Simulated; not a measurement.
# Ba3In2Cl2O5, r2SCAN: a self-consistent calculation at fixed positions

Program: an electronic-structure code (development build), plane waves with its own PAW datasets. The cell matches entry 2002522 of the Crystallography Open Database, at 1.032 times its volume per atom.

## Input

Lengths are in Å, energies in eV and positions fractional. Keys for the starting density, mixing and convergence are left out.

```yaml
crystal:
  lattice:
    - [0.0, 4.280665, 0.0]
    - [4.280665, 0.0, 0.0]
    - [2.140333, 2.140333, -12.596226]
  atoms:
    - { symbol: Ba, position: [0.5, 0.5, 0.0] }
    - { symbol: Ba, position: [0.3386, 0.3386, 0.3228] }
    - { symbol: Ba, position: [0.6614, 0.6614, 0.6772] }
    - { symbol: In, position: [0.0822, 0.0822, 0.8356] }
    - { symbol: In, position: [0.9178, 0.9178, 0.1644] }
    - { symbol: Cl, position: [0.2053, 0.2053, 0.5894] }
    - { symbol: Cl, position: [0.7947, 0.7947, 0.4106] }
    - { symbol: O, position: [0.594, 0.094, 0.812] }
    - { symbol: O, position: [0.094, 0.594, 0.812] }
    - { symbol: O, position: [0.406, 0.906, 0.188] }
    - { symbol: O, position: [0.906, 0.406, 0.188] }
    - { symbol: O, position: [0.0, 0.0, 0.0] }
kpoints:
  mp_grid: { grid: [4, 4, 2], shift: [0.0, 0.0, 0.5] }
magnetization:
  spin_polarized: false
scf:
  occupations: { method: gaussian, width: 0.2578 }
  lower_state_search: "off"
hamiltonian:
  pseudopotentials: { kind: paw }
  xc: r2scan
basis:
  ecutwfc: 500
```

## Result

- Free energy: -34144.2020 eV per cell, -2845.3502 eV per atom (its zero depends on the PAW datasets)
- Energy extrapolated to zero smearing: -34144.2020 eV per cell
- Valence electrons: 100
- k-points at the start of the run: 10
- Spin: not polarised

Electrons near each atom are the smooth valence density's integral over a sphere (radii in Å: Ba 1.40, In 1.40, Cl 1.28, O 0.95). The spheres may overlap, only waves up to 11 Å⁻¹ are summed, and the values aren't ionic charges.

| Atom | Electrons |
|---|---|
| Ba 1 | 7.29 |
| Ba 2 | 7.38 |
| Ba 3 | 7.38 |
| In 4 | 11.61 |
| In 5 | 11.61 |
| Cl 6 | 6.26 |
| Cl 7 | 6.26 |
| O 8 | 5.68 |
| O 9 | 5.68 |
| O 10 | 5.68 |
| O 11 | 5.68 |
| O 12 | 5.71 |

Long-wave Fourier components of the smooth valence density, as its integral over the cell times exp(-iG·r), in electrons:

| h k l | d, Å | Re | Im |
|---|---|---|---|
| 0 0 1 | 12.596 | 17.4 | 0.00 |
| 0 0 2 | 6.298 | -17.7 | 0.00 |
| 0 1 0 | 4.220 | 13.2 | 0.00 |
| 0 1 1 | 4.220 | 13.2 | 0.00 |
| 1 0 0 | 4.220 | 13.2 | 0.00 |
| 1 0 1 | 4.220 | 13.2 | 0.00 |
| 0 0 3 | 4.199 | -15.8 | 0.00 |
| 0 1 2 | 3.814 | 3.59 | 0.00 |
| 0 1 -1 | 3.814 | 3.59 | 0.00 |
| 1 0 2 | 3.814 | 3.59 | 0.00 |
| 1 0 -1 | 3.814 | 3.59 | 0.00 |
| 0 1 3 | 3.262 | -7.59 | 0.00 |
| 0 1 -2 | 3.262 | -7.59 | 0.00 |
| 1 0 3 | 3.262 | -7.59 | 0.00 |

This state isn't known to be the ground state.
